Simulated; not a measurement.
# Hg2B2Co2, r2SCAN: a self-consistent calculation at fixed positions

Program: an electronic-structure code (development build), plane waves with its own PAW datasets. The cell is a known structure type with other elements put in, at an estimated volume. It was generated, and needn't be a real material.

## Input

Lengths are in Å, energies in eV and positions fractional. Keys for the starting density, mixing and convergence are left out.

```yaml
crystal:
  lattice:
    - [4.668731, 0.0, 0.0]
    - [0.0, 4.49848, 0.0]
    - [0.0, 0.0, 7.874299]
  atoms:
    - { symbol: Hg, position: [0.0, 0.0, 0.5498] }
    - { symbol: Hg, position: [0.5, 0.5, 0.4502] }
    - { symbol: B, position: [0.0, 0.0, 0.0127] }
    - { symbol: B, position: [0.5, 0.5, 0.9873] }
    - { symbol: Co, position: [0.0, 0.5, 0.2725] }
    - { symbol: Co, position: [0.5, 0.0, 0.7275] }
kpoints:
  mp_grid: { grid: [4, 4, 3], shift: [0.0, 0.0, 0.5] }
magnetization:
  spin_polarized: false
scf:
  occupations: { method: fermi_dirac, width: 0.0245 }
  lower_state_search: "off"
hamiltonian:
  pseudopotentials: { kind: paw }
  xc: r2scan
basis:
  ecutwfc: 500
```

## Result

- Free energy: -38215.4907 eV per cell, -6369.2485 eV per atom (its zero depends on the PAW datasets)
- Energy extrapolated to zero smearing: -38215.4852 eV per cell
- Valence electrons: 80
- k-points at the start of the run: 18
- Spin: not polarised

Electrons near each atom are the smooth valence density's integral over a sphere (radii in Å: Hg 1.40, B 1.15, Co 1.39). The spheres may overlap, only waves up to 11 Å⁻¹ are summed, and the values aren't ionic charges.

| Atom | Electrons |
|---|---|
| Hg 1 | 18.52 |
| Hg 2 | 18.52 |
| B 3 | 1.82 |
| B 4 | 1.82 |
| Co 5 | 15.94 |
| Co 6 | 15.94 |

Long-wave Fourier components of the smooth valence density, as its integral over the cell times exp(-iG·r), in electrons:

| h k l | d, Å | Re | Im |
|---|---|---|---|
| 0 0 1 | 7.874 | -34.5 | 0.00 |
| 1 0 1 | 4.016 | 0.00 | -18.9 |
| 1 0 -1 | 4.016 | 0.00 | 18.9 |
| 0 0 2 | 3.937 | 0.59 | 0.00 |
| 0 1 1 | 3.906 | 0.00 | 36.6 |
| 0 1 -1 | 3.906 | 0.00 | -36.6 |
| 1 1 0 | 3.239 | 3.03 | 0.00 |
| 1 -1 0 | 3.239 | 3.03 | 0.00 |
| 1 0 2 | 3.010 | 0.00 | -8.01 |
| 1 0 -2 | 3.010 | 0.00 | 8.01 |
| 1 1 1 | 2.996 | -18.0 | 0.00 |
| 1 1 -1 | 2.996 | -18.0 | 0.00 |
| 1 -1 1 | 2.996 | -18.0 | 0.00 |
| 1 -1 -1 | 2.996 | -18.0 | 0.00 |

This state isn't known to be the ground state.
